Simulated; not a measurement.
# RhRb2Cl6, PBE: a self-consistent calculation at fixed positions

Program: an electronic-structure code (development build), plane waves with its own PAW datasets. The cell is disordered. It was generated, and needn't be a real material.

## Input

Lengths are in Å, energies in eV and positions fractional. Keys for the starting density, mixing and convergence are left out.

```yaml
crystal:
  lattice:
    - [5.796184, -0.14734, -0.170938]
    - [0.126165, 7.402019, -0.000684]
    - [0.846775, -0.096758, 5.632136]
  atoms:
    - { symbol: Rh, position: [0.51079, 0.938199, 0.750518] }
    - { symbol: Rb, position: [0.327604, 0.39904, 0.524246] }
    - { symbol: Rb, position: [0.778859, 0.561326, 0.973947] }
    - { symbol: Cl, position: [0.256903, 0.190851, 0.03004] }
    - { symbol: Cl, position: [0.827243, 0.195036, 0.408145] }
    - { symbol: Cl, position: [0.122576, 0.811046, 0.561373] }
    - { symbol: Cl, position: [0.532514, 0.907004, 0.264689] }
    - { symbol: Cl, position: [0.918462, 0.117597, 0.81287] }
    - { symbol: Cl, position: [0.003554, 0.927472, 0.183638] }
kpoints:
  mp_grid: { grid: [3, 3, 3], shift: [0.0, 0.0, 0.5] }
magnetization:
  spin_polarized: false
scf:
  occupations: { method: fermi_dirac }
  lower_state_search: "off"
hamiltonian:
  pseudopotentials: { kind: paw }
  xc: pbe
basis:
  ecutwfc: 420
```

## Result

- Free energy: -19415.1053 eV per cell, -2157.2339 eV per atom (its zero depends on the PAW datasets)
- Energy extrapolated to zero smearing: -19414.9476 eV per cell
- Valence electrons: 77
- k-points at the start of the run: 14
- Spin: not polarised

Electrons near each atom are the smooth valence density's integral over a sphere (radii in Å: Rh 1.40, Rb 1.40, Cl 1.28). The spheres may overlap, only waves up to 11 Å⁻¹ are summed, and the values aren't ionic charges.

| Atom | Electrons |
|---|---|
| Rh 1 | 15.66 |
| Rb 2 | 7.46 |
| Rb 3 | 7.45 |
| Cl 4 | 6.20 |
| Cl 5 | 6.17 |
| Cl 6 | 6.14 |
| Cl 7 | 6.11 |
| Cl 8 | 6.09 |
| Cl 9 | 6.12 |

Long-wave Fourier components of the smooth valence density, as its integral over the cell times exp(-iG·r), in electrons:

| h k l | d, Å | Re | Im |
|---|---|---|---|
| 0 1 0 | 7.402 | 23.6 | 0.29 |
| 1 0 0 | 5.759 | -4.95 | 0.82 |
| 0 0 1 | 5.655 | -0.51 | 9.01 |
| 1 -1 0 | 4.560 | -3.84 | 5.77 |
| 1 1 0 | 4.531 | -7.30 | -4.51 |
| 0 1 -1 | 4.523 | 3.15 | -5.28 |
| 0 1 1 | 4.464 | -1.36 | 5.41 |
| 1 0 1 | 4.300 | 2.73 | -2.80 |
| 1 0 -1 | 3.813 | 1.71 | 14.3 |
| 1 -1 1 | 3.743 | 2.52 | -16.7 |
| 0 2 0 | 3.701 | 8.48 | 10.6 |
| 1 1 1 | 3.694 | -6.63 | -19.3 |
| 1 1 -1 | 3.396 | -12.5 | -2.89 |
| 1 -1 -1 | 3.383 | 10.5 | 1.77 |

This state isn't known to be the ground state.
